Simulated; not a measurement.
# Cu4Fe4Te8, PBE: a self-consistent calculation at fixed positions

Program: an electronic-structure code (development build), plane waves with its own PAW datasets. The cell is a known structure type with other elements put in, at an estimated volume. It was generated, and needn't be a real material.

## Input

Lengths are in Å, energies in eV and positions fractional. Keys for the starting density, mixing and convergence are left out.

```yaml
crystal:
  lattice:
    - [5.813772, 0.0, 0.0]
    - [0.0, 5.813772, 0.0]
    - [0.0, 0.0, 11.61598]
  atoms:
    - { symbol: Cu, position: [0.0, 0.0, 0.0] }
    - { symbol: Cu, position: [0.0, 0.0, 0.5] }
    - { symbol: Cu, position: [0.0, 0.0, 0.25] }
    - { symbol: Cu, position: [0.0, 0.0, 0.75] }
    - { symbol: Fe, position: [0.0, 0.5, 0.0001] }
    - { symbol: Fe, position: [0.5, 0.0, 0.9999] }
    - { symbol: Fe, position: [0.0, 0.5, 0.4999] }
    - { symbol: Fe, position: [0.5, 0.0, 0.5001] }
    - { symbol: Te, position: [0.2487, 0.2597, 0.1254] }
    - { symbol: Te, position: [0.2597, 0.7513, 0.8746] }
    - { symbol: Te, position: [0.7513, 0.7403, 0.1254] }
    - { symbol: Te, position: [0.7403, 0.2487, 0.8746] }
    - { symbol: Te, position: [0.2487, 0.7403, 0.3746] }
    - { symbol: Te, position: [0.2597, 0.2487, 0.6254] }
    - { symbol: Te, position: [0.7513, 0.2597, 0.3746] }
    - { symbol: Te, position: [0.7403, 0.7513, 0.6254] }
kpoints:
  mp_grid: { grid: [3, 3, 2], shift: [0.0, 0.0, 0.0] }
magnetization:
  spin_polarized: false
scf:
  occupations: { method: fermi_dirac }
  lower_state_search: "off"
hamiltonian:
  pseudopotentials: { kind: paw }
  xc: pbe
basis:
  ecutwfc: 420
```

## Result

- Free energy: -100259.8769 eV per cell, -6266.2423 eV per atom (its zero depends on the PAW datasets)
- Energy extrapolated to zero smearing: -100259.5638 eV per cell
- Valence electrons: 268
- k-points at the start of the run: 6
- Spin: not polarised

Electrons near each atom are the smooth valence density's integral over a sphere (radii in Å: Cu 1.40, Fe 1.40, Te 1.40). The spheres may overlap, only waves up to 11 Å⁻¹ are summed, and the values aren't ionic charges.

| Atom | Electrons |
|---|---|
| Cu 1 | 18.69 |
| Cu 2 | 18.69 |
| Cu 3 | 18.63 |
| Cu 4 | 18.63 |
| Fe 5 | 15.69 |
| Fe 6 | 15.69 |
| Fe 7 | 15.69 |
| Fe 8 | 15.69 |
| Te 9 | 14.21 |
| Te 10 | 14.21 |
| Te 11 | 14.21 |
| Te 12 | 14.21 |
| Te 13 | 14.21 |
| Te 14 | 14.21 |
| Te 15 | 14.21 |
| Te 16 | 14.21 |

Long-wave Fourier components of the smooth valence density, as its integral over the cell times exp(-iG·r), in electrons:

| h k l | d, Å | Re | Im |
|---|---|---|---|
| 0 1 0 | 5.814 | 67.2 | 0.00 |
| 1 0 0 | 5.814 | 67.2 | 0.00 |
| 0 0 2 | 5.808 | 57.3 | 0.00 |
| 0 1 1 | 5.199 | 0.00 | 2.60 |
| 0 1 -1 | 5.199 | 0.00 | -2.60 |
| 1 0 1 | 5.199 | 0.00 | -2.60 |
| 1 0 -1 | 5.199 | 0.00 | 2.60 |
| 1 1 0 | 4.111 | 12.2 | 0.00 |
| 1 -1 0 | 4.111 | 12.2 | 0.00 |
| 0 1 2 | 4.109 | -0.08 | 0.00 |
| 0 1 -2 | 4.109 | -0.08 | 0.00 |
| 1 0 2 | 4.109 | -0.08 | 0.00 |
| 1 0 -2 | 4.109 | -0.08 | 0.00 |
| 1 1 2 | 3.356 | -48.6 | 81.8 |

This state isn't known to be the ground state.
